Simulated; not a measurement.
# NbCrF6, r2SCAN: a self-consistent calculation at fixed positions

Program: an electronic-structure code (development build), plane waves with its own PAW datasets. The cell is strained, with displaced atoms. It was generated, and needn't be a real material.

## Input

Lengths are in Å, energies in eV and positions fractional. Keys for the starting density, mixing and convergence are left out.

```yaml
crystal:
  lattice:
    - [-0.059657, 5.322735, -0.033063]
    - [5.578859, -0.059657, -0.196772]
    - [2.909714, 2.656762, -4.64095]
  atoms:
    - { symbol: Nb, position: [0.019134, 0.999866, 0.981951] }
    - { symbol: Cr, position: [0.517282, 0.512093, 0.991503] }
    - { symbol: F, position: [0.243197, 0.234916, 0.992867] }
    - { symbol: F, position: [0.241677, 0.74384, 0.014607] }
    - { symbol: F, position: [0.754868, 0.748577, 0.003799] }
    - { symbol: F, position: [0.752101, 0.2155, 0.011194] }
    - { symbol: F, position: [0.240316, 0.237491, 0.536019] }
    - { symbol: F, position: [0.794255, 0.796605, 0.419932] }
kpoints:
  mp_grid: { grid: [4, 4, 4], shift: [0.0, 0.5, 0.0] }
magnetization:
  spin_polarized: false
scf:
  occupations: { method: methfessel_paxton, width: 0.0287 }
  lower_state_search: "off"
hamiltonian:
  pseudopotentials: { kind: paw }
  xc: r2scan
total_charge: 2
basis:
  ecutwfc: 500
```

## Result

- Free energy: -12814.5097 eV per cell, -1601.8137 eV per atom (its zero depends on the PAW datasets)
- Energy extrapolated to zero smearing: -12814.5094 eV per cell
- Valence electrons: 67
- k-points at the start of the run: 32
- Spin: not polarised

Electrons near each atom are the smooth valence density's integral over a sphere (radii in Å: Nb 1.40, Cr 1.40, F 0.96). The spheres may overlap, only waves up to 11 Å⁻¹ are summed, and the values aren't ionic charges.

| Atom | Electrons |
|---|---|
| Nb 1 | 12.11 |
| Cr 2 | 12.76 |
| F 3 | 6.79 |
| F 4 | 6.77 |
| F 5 | 6.79 |
| F 6 | 6.74 |
| F 7 | 6.64 |
| F 8 | 6.64 |

Long-wave Fourier components of the smooth valence density, as its integral over the cell times exp(-iG·r), in electrons:

| h k l | d, Å | Re | Im |
|---|---|---|---|
| 0 1 1 | 4.893 | 2.59 | 1.45 |
| 1 0 1 | 4.611 | 1.65 | 0.62 |
| 0 1 0 | 4.601 | 2.04 | 0.73 |
| 1 0 0 | 4.560 | 0.96 | -0.08 |
| 0 0 1 | 4.518 | 32.8 | -1.00 |
| 1 -1 0 | 3.891 | 30.4 | -0.55 |
| 1 1 1 | 3.805 | 30.0 | -2.36 |
| 1 -1 -1 | 3.006 | 5.24 | -1.14 |
| 1 1 2 | 2.994 | 5.39 | -1.70 |
| 1 -1 1 | 2.894 | 5.51 | 0.41 |
| 1 1 0 | 2.833 | 4.97 | 0.68 |
| 0 2 1 | 2.784 | 4.41 | -3.95 |
| 0 1 2 | 2.728 | -5.94 | 0.21 |
| 2 0 1 | 2.661 | 3.87 | -2.74 |

This state isn't known to be the ground state.
